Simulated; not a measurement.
# TbSe, a composed functional: a self-consistent calculation at fixed positions

Program: an electronic-structure code (development build), plane waves with its own PAW datasets. The cell is a known structure type with other elements put in, then strained and with its atoms displaced. It was generated, and needn't be a real material.

## Input

Lengths are in Å, energies in eV and positions fractional. Keys for the starting density, mixing and convergence are left out.

```yaml
crystal:
  lattice:
    - [0.020844, 2.882539, 2.891163]
    - [2.82806, 0.025273, 2.886735]
    - [2.854933, 2.904983, -0.0016]
  atoms:
    - { symbol: Tb, position: [0.954455, 0.977, 0.015481] }
    - { symbol: Se, position: [0.446791, 0.589098, 0.436011] }
kpoints:
  mp_grid: { grid: [6, 6, 5], shift: [0.5, 0.5, 0.0] }
magnetization:
  spin_polarized: false
scf:
  occupations: { method: fermi_dirac }
  lower_state_search: "off"
hamiltonian:
  pseudopotentials: { kind: paw }
  xc:
    exchange: { pbe: { weight: 1.0, kappa: 0.526, mu: 0.1984 } }
    correlation: pbesol
basis:
  ecutwfc: 420
```

## Result

- Free energy: -15380.2181 eV per cell, -7690.1090 eV per atom (its zero depends on the PAW datasets)
- Energy extrapolated to zero smearing: -15379.8206 eV per cell
- Valence electrons: 35
- k-points at the start of the run: 90
- Spin: not polarised

Electrons near each atom are the smooth valence density's integral over a sphere (radii in Å: Tb 1.40, Se 1.40). The spheres may overlap, only waves up to 11 Å⁻¹ are summed, and the values aren't ionic charges.

| Atom | Electrons |
|---|---|
| Tb 1 | 17.05 |
| Se 2 | 15.29 |

Long-wave Fourier components of the smooth valence density, as its integral over the cell times exp(-iG·r), in electrons:

| h k l | d, Å | Re | Im |
|---|---|---|---|
| 0 0 1 | 3.330 | 1.80 | -5.82 |
| 1 1 1 | 3.328 | 0.40 | 2.08 |
| 1 0 0 | 3.295 | 1.03 | -0.28 |
| 0 1 0 | 3.288 | 2.56 | 7.99 |
| 1 1 0 | 2.890 | 20.7 | 2.34 |
| 1 0 1 | 2.881 | 19.0 | 9.29 |
| 0 1 1 | 2.831 | 21.5 | -1.13 |
| 2 1 1 | 2.041 | 13.4 | 8.48 |
| 0 1 -1 | 2.039 | 12.2 | -4.60 |
| 1 1 2 | 2.036 | 14.3 | 6.18 |
| 1 0 -1 | 2.024 | 15.1 | 2.41 |
| 1 2 1 | 2.020 | 14.2 | 0.67 |
| 1 -1 0 | 2.002 | 12.6 | 7.17 |
| 2 1 2 | 1.743 | 1.38 | -2.11 |

This state isn't known to be the ground state.
